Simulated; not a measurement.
# P7Si2Cs4, PBE: a self-consistent calculation at fixed positions

Program: an electronic-structure code (development build), plane waves with its own PAW datasets. The cell is a known structure type with other elements put in, then strained and with its atoms displaced. It was generated, and needn't be a real material.

## Input

Lengths are in Å, energies in eV and positions fractional. Keys for the starting density, mixing and convergence are left out.

```yaml
crystal:
  lattice:
    - [6.764322, 0.020221, 0.021957]
    - [-3.364649, 5.857518, 0.004515]
    - [-3.345062, 1.971234, 9.626035]
  atoms:
    - { symbol: P, position: [0.797652, 0.222855, 0.776796] }
    - { symbol: P, position: [0.782727, 0.809028, 0.770068] }
    - { symbol: P, position: [0.193336, 0.197904, 0.776558] }
    - { symbol: P, position: [0.223303, 0.78639, 0.227236] }
    - { symbol: P, position: [0.790305, 0.780284, 0.231469] }
    - { symbol: P, position: [0.209348, 0.202253, 0.230269] }
    - { symbol: P, position: [0.99508, 0.991517, 0.004469] }
    - { symbol: Si, position: [0.443146, 0.554197, 0.345751] }
    - { symbol: Si, position: [0.55434, 0.445416, 0.65174] }
    - { symbol: Cs, position: [0.183565, 0.825863, 0.549697] }
    - { symbol: Cs, position: [0.799365, 0.177957, 0.436804] }
    - { symbol: Cs, position: [0.331543, 0.696798, 0.947472] }
    - { symbol: Cs, position: [0.70021, 0.324843, 0.055774] }
kpoints:
  mp_grid: { grid: [3, 3, 2], shift: [0.0, 0.5, 0.0] }
magnetization:
  spin_polarized: false
scf:
  occupations: { method: fermi_dirac }
  lower_state_search: "off"
hamiltonian:
  pseudopotentials: { kind: paw }
  xc: pbe
basis:
  ecutwfc: 420
```

## Result

- Free energy: -29242.7016 eV per cell, -2249.4386 eV per atom (its zero depends on the PAW datasets)
- Energy extrapolated to zero smearing: -29242.6024 eV per cell
- Valence electrons: 79
- k-points at the start of the run: 10
- Spin: not polarised

Electrons near each atom are the smooth valence density's integral over a sphere (radii in Å: P 1.39, Si 1.40, Cs 1.40). The spheres may overlap, only waves up to 11 Å⁻¹ are summed, and the values aren't ionic charges.

| Atom | Electrons |
|---|---|
| P 1 | 4.17 |
| P 2 | 4.14 |
| P 3 | 4.14 |
| P 4 | 4.18 |
| P 5 | 4.17 |
| P 6 | 4.14 |
| P 7 | 4.08 |
| Si 8 | 3.03 |
| Si 9 | 2.92 |
| Cs 10 | 6.70 |
| Cs 11 | 6.70 |
| Cs 12 | 6.71 |
| Cs 13 | 6.71 |

Long-wave Fourier components of the smooth valence density, as its integral over the cell times exp(-iG·r), in electrons:

| h k l | d, Å | Re | Im |
|---|---|---|---|
| 0 0 1 | 9.632 | 4.46 | -1.02 |
| 1 0 0 | 5.767 | 3.68 | 0.87 |
| 0 1 0 | 5.744 | 5.14 | 0.50 |
| 1 -1 -1 | 5.726 | 3.22 | 0.34 |
| 0 1 1 | 5.446 | -1.18 | 0.76 |
| 1 0 -1 | 5.427 | -0.49 | 0.18 |
| 1 -1 0 | 5.424 | -1.04 | 0.23 |
| 0 0 2 | 4.816 | -0.71 | 0.83 |
| 1 0 1 | 4.577 | -2.23 | 0.59 |
| 0 1 -1 | 4.543 | -3.24 | -0.33 |
| 1 -1 -2 | 4.537 | -2.27 | -0.54 |
| 0 1 2 | 4.128 | 0.81 | 1.46 |
| 1 -1 1 | 4.116 | 0.51 | 1.30 |
| 1 0 -2 | 4.103 | 0.08 | 0.30 |

This state isn't known to be the ground state.
